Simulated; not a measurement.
# Cr2Ge2Ce2, r2SCAN: a self-consistent calculation at fixed positions

Program: an electronic-structure code (development build), plane waves with its own PAW datasets. The cell is a known structure type with other elements put in, then strained and with its atoms displaced. It was generated, and needn't be a real material.

## Input

Lengths are in Å, energies in eV and positions fractional. Keys for the starting density, mixing and convergence are left out.

```yaml
crystal:
  lattice:
    - [3.969602, -0.071402, -0.003602]
    - [-0.071402, 3.875916, 0.009528]
    - [-0.006792, 0.017966, 7.513783]
  atoms:
    - { symbol: Cr, position: [0.718305, 0.237027, 0.006238] }
    - { symbol: Cr, position: [0.317191, 0.791444, 0.024539] }
    - { symbol: Ge, position: [0.22633, 0.289816, 0.257403] }
    - { symbol: Ge, position: [0.78316, 0.726865, 0.782493] }
    - { symbol: Ce, position: [0.186475, 0.211959, 0.673692] }
    - { symbol: Ce, position: [0.760896, 0.736967, 0.347514] }
kpoints:
  mp_grid: { grid: [5, 5, 3], shift: [0.0, 0.5, 0.0] }
magnetization:
  spin_polarized: false
scf:
  occupations: { method: gaussian, width: 0.0342 }
  lower_state_search: "off"
hamiltonian:
  pseudopotentials: { kind: paw }
  xc: r2scan
basis:
  ecutwfc: 500
```

## Result

- Free energy: -28550.1062 eV per cell, -4758.3510 eV per atom (its zero depends on the PAW datasets)
- Energy extrapolated to zero smearing: -28550.1032 eV per cell
- Valence electrons: 80
- k-points at the start of the run: 38
- Spin: not polarised

Electrons near each atom are the smooth valence density's integral over a sphere (radii in Å: Cr 1.40, Ge 1.40, Ce 1.40). The spheres may overlap, only waves up to 11 Å⁻¹ are summed, and the values aren't ionic charges.

| Atom | Electrons |
|---|---|
| Cr 1 | 13.46 |
| Cr 2 | 13.46 |
| Ge 3 | 13.35 |
| Ge 4 | 13.40 |
| Ce 5 | 9.54 |
| Ce 6 | 9.49 |

Long-wave Fourier components of the smooth valence density, as its integral over the cell times exp(-iG·r), in electrons:

| h k l | d, Å | Re | Im |
|---|---|---|---|
| 0 0 1 | 7.514 | 17.5 | -2.08 |
| 1 0 0 | 3.968 | 0.36 | 1.16 |
| 0 1 0 | 3.874 | 0.39 | 0.06 |
| 0 0 2 | 3.757 | -5.96 | 2.09 |
| 1 0 -1 | 3.511 | 5.02 | -0.49 |
| 1 0 1 | 3.506 | -19.4 | 5.58 |
| 0 1 1 | 3.450 | -6.75 | 3.73 |
| 0 1 -1 | 3.437 | 12.7 | -0.82 |
| 1 -1 0 | 2.824 | 7.55 | 0.85 |
| 1 0 -2 | 2.730 | 1.42 | 1.27 |
| 1 0 2 | 2.726 | -20.1 | 3.61 |
| 1 1 0 | 2.723 | -9.83 | -3.83 |
| 0 1 2 | 2.703 | -1.18 | -1.86 |
| 0 1 -2 | 2.691 | 13.0 | 3.11 |

This state isn't known to be the ground state.
